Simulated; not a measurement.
# Cl10Sb2, r2SCAN: a self-consistent calculation at fixed positions

Program: an electronic-structure code (development build), plane waves with its own PAW datasets. The cell is strained, with displaced atoms. It was generated, and needn't be a real material.

## Input

Lengths are in Å, energies in eV and positions fractional. Keys for the starting density, mixing and convergence are left out.

```yaml
crystal:
  lattice:
    - [3.682639, 6.405187, 0.084364]
    - [-3.708073, 6.419871, 0.05736]
    - [0.028879, 0.087505, 8.121883]
  atoms:
    - { symbol: Cl, position: [0.330218, 0.333226, 0.543362] }
    - { symbol: Cl, position: [0.665539, 0.661288, 0.045879] }
    - { symbol: Cl, position: [0.328348, 0.340321, 0.961447] }
    - { symbol: Cl, position: [0.669099, 0.666967, 0.457975] }
    - { symbol: Sb, position: [0.332694, 0.338126, 0.246878] }
    - { symbol: Sb, position: [0.672318, 0.663791, 0.748406] }
    - { symbol: Cl, position: [0.154254, 0.154305, 0.244626] }
    - { symbol: Cl, position: [0.844163, 0.3153, 0.749231] }
    - { symbol: Cl, position: [0.698816, 0.152354, 0.255386] }
    - { symbol: Cl, position: [0.84113, 0.841245, 0.747875] }
    - { symbol: Cl, position: [0.155397, 0.684412, 0.249143] }
    - { symbol: Cl, position: [0.309372, 0.844303, 0.753709] }
kpoints:
  mp_grid: { grid: [3, 3, 3], shift: [0.5, 0.0, 0.5] }
magnetization:
  spin_polarized: false
scf:
  occupations: { method: methfessel_paxton, width: 0.0113 }
  lower_state_search: "off"
hamiltonian:
  pseudopotentials: { kind: paw }
  xc: r2scan
basis:
  ecutwfc: 500
```

## Result

- Free energy: -23843.0451 eV per cell, -1986.9204 eV per atom (its zero depends on the PAW datasets)
- Energy extrapolated to zero smearing: -23843.0451 eV per cell
- Valence electrons: 100
- k-points at the start of the run: 14
- Spin: not polarised

Electrons near each atom are the smooth valence density's integral over a sphere (radii in Å: Cl 1.28, Sb 1.40). The spheres may overlap, only waves up to 11 Å⁻¹ are summed, and the values aren't ionic charges.

| Atom | Electrons |
|---|---|
| Cl 1 | 6.20 |
| Cl 2 | 6.20 |
| Cl 3 | 6.24 |
| Cl 4 | 6.22 |
| Sb 5 | 13.26 |
| Sb 6 | 13.32 |
| Cl 7 | 6.20 |
| Cl 8 | 6.25 |
| Cl 9 | 6.19 |
| Cl 10 | 6.26 |
| Cl 11 | 6.26 |
| Cl 12 | 6.20 |

Long-wave Fourier components of the smooth valence density, as the integral over the cell of the density times exp(-iG·r), in electrons:

| h k l | d, Å | Re | Im |
|---|---|---|---|
| 0 0 1 | 8.120 | 0.19 | -0.25 |
| 0 1 0 | 6.415 | -17.1 | 0.27 |
| 1 1 0 | 6.411 | -15.9 | -0.10 |
| 1 0 0 | 6.392 | -14.9 | 0.28 |
| 1 1 1 | 5.086 | 23.7 | -0.93 |
| 1 0 1 | 5.065 | -23.4 | -0.94 |
| 0 1 1 | 5.045 | -23.6 | -0.23 |
| 0 1 -1 | 5.022 | 22.7 | -0.21 |
| 1 0 -1 | 4.981 | 23.2 | -1.02 |
| 1 1 -1 | 4.979 | -22.9 | 0.61 |
| 0 0 2 | 4.060 | -32.4 | -1.12 |
| 1 2 0 | 3.707 | 28.8 | -0.94 |
| 1 -1 0 | 3.695 | 28.9 | 0.36 |
| 2 1 0 | 3.693 | 29.0 | -0.44 |

This state isn't known to be the ground state.
